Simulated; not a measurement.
# SnSe2, r2SCAN: a self-consistent calculation at fixed positions

Program: an electronic-structure code (development build), plane waves with its own PAW datasets. The cell is a known structure type with other elements put in, at an estimated volume. It was generated, and needn't be a real material.

## Input

Lengths are in Å, energies in eV and positions fractional. Keys for the starting density, mixing and convergence are left out.

```yaml
crystal:
  lattice:
    - [1.842773, 3.191775, 0.0]
    - [-1.842773, 3.191775, 0.0]
    - [0.0, 0.0, 5.389594]
  atoms:
    - { symbol: Sn, position: [0.0, 0.0, 0.0] }
    - { symbol: Se, position: [0.6667, 0.6666, 0.2775] }
    - { symbol: Se, position: [0.3333, 0.3334, 0.7225] }
kpoints:
  mp_grid: { grid: [6, 6, 4], shift: [0.0, 0.0, 0.5] }
magnetization:
  spin_polarized: false
scf:
  occupations: { method: fermi_dirac }
  lower_state_search: "off"
hamiltonian:
  pseudopotentials: { kind: paw }
  xc: r2scan
basis:
  ecutwfc: 500
```

## Result

- Free energy: -16995.4788 eV per cell, -5665.1596 eV per atom (its zero depends on the PAW datasets)
- Energy extrapolated to zero smearing: -16995.4770 eV per cell
- Valence electrons: 46
- k-points at the start of the run: 42
- Spin: not polarised

Electrons near each atom are the smooth valence density's integral over a sphere (radii in Å: Sn 1.40, Se 1.40). The spheres may overlap, only waves up to 11 Å⁻¹ are summed, and the values aren't ionic charges.

| Atom | Electrons |
|---|---|
| Sn 1 | 12.41 |
| Se 2 | 15.22 |
| Se 3 | 15.22 |

Long-wave Fourier components of the smooth valence density, as its integral over the cell times exp(-iG·r), in electrons:

| h k l | d, Å | Re | Im |
|---|---|---|---|
| 0 0 1 | 5.390 | 6.58 | 0.00 |
| 0 1 0 | 3.192 | -2.84 | 0.00 |
| 1 0 0 | 3.192 | -2.83 | 0.00 |
| 1 1 0 | 3.192 | -2.83 | 0.00 |
| 0 1 1 | 2.746 | 26.8 | 0.00 |
| 0 1 -1 | 2.746 | -8.33 | 0.00 |
| 1 0 1 | 2.746 | 26.8 | 0.00 |
| 1 0 -1 | 2.746 | -8.34 | 0.00 |
| 1 1 1 | 2.746 | -8.34 | 0.00 |
| 1 1 -1 | 2.746 | 26.8 | 0.00 |
| 0 0 2 | 2.695 | -11.7 | 0.00 |
| 0 1 2 | 2.059 | 8.37 | 0.00 |
| 0 1 -2 | 2.059 | 17.6 | 0.00 |
| 1 0 2 | 2.059 | 8.36 | 0.00 |

This state isn't known to be the ground state.
